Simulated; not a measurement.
# SiF4, r2SCAN: a self-consistent calculation at fixed positions

Program: an electronic-structure code (development build), plane waves with its own PAW datasets. The cell is strained, with displaced atoms. It was generated, and needn't be a real material.

## Input

Lengths are in Å, energies in eV and positions fractional. Keys for the starting density, mixing and convergence are left out.

```yaml
crystal:
  lattice:
    - [-2.719961, 2.730342, 2.737073]
    - [2.718586, -2.715633, 2.720988]
    - [2.724711, 2.720383, -2.722364]
  atoms:
    - { symbol: Si, position: [0.003612, 0.000305, 0.011374] }
    - { symbol: F, position: [0.341843, 0.344417, 0.367079] }
    - { symbol: F, position: [0.658908, 0.018348, 0.005575] }
    - { symbol: F, position: [0.971752, 0.979912, 0.642729] }
    - { symbol: F, position: [0.009294, 0.656022, 0.989001] }
kpoints:
  mp_grid: { grid: [5, 5, 5], shift: [0.0, 0.5, 0.5] }
magnetization:
  spin_polarized: false
scf:
  occupations: { method: fermi_dirac }
  lower_state_search: "off"
hamiltonian:
  pseudopotentials: { kind: paw }
  xc: r2scan
basis:
  ecutwfc: 500
```

## Result

- Free energy: -3882.8800 eV per cell, -776.5760 eV per atom (its zero depends on the PAW datasets)
- Energy extrapolated to zero smearing: -3882.8800 eV per cell
- Valence electrons: 32
- k-points at the start of the run: 63
- Spin: not polarised

Electrons near each atom are the smooth valence density's integral over a sphere (radii in Å: Si 1.40, F 0.96). The spheres may overlap, only waves up to 11 Å⁻¹ are summed, and the values aren't ionic charges.

| Atom | Electrons |
|---|---|
| Si 1 | 6.98 |
| F 2 | 6.78 |
| F 3 | 6.78 |
| F 4 | 6.78 |
| F 5 | 6.81 |

Long-wave Fourier components of the smooth valence density, as its integral over the cell times exp(-iG·r), in electrons:

| h k l | d, Å | Re | Im |
|---|---|---|---|
| 1 0 0 | 3.867 | 6.84 | 0.72 |
| 1 0 -1 | 3.855 | 7.03 | -0.10 |
| 0 0 1 | 3.855 | 5.60 | 0.37 |
| 0 1 0 | 3.853 | 6.67 | 0.08 |
| 1 -1 0 | 3.848 | 5.97 | 0.25 |
| 0 1 -1 | 3.846 | 7.26 | 0.54 |
| 1 1 -1 | 2.729 | -8.10 | -0.29 |
| 1 -1 1 | 2.725 | -12.2 | -0.27 |
| 1 -1 -1 | 2.722 | -12.7 | -0.42 |
| 1 1 0 | 2.231 | -1.47 | 13.3 |
| 2 0 -1 | 2.231 | -0.27 | -13.3 |
| 1 0 1 | 2.230 | -2.09 | 11.2 |
| 2 -1 0 | 2.228 | -2.07 | -10.5 |
| 0 1 1 | 2.227 | -2.38 | 10.4 |

This state isn't known to be the ground state.
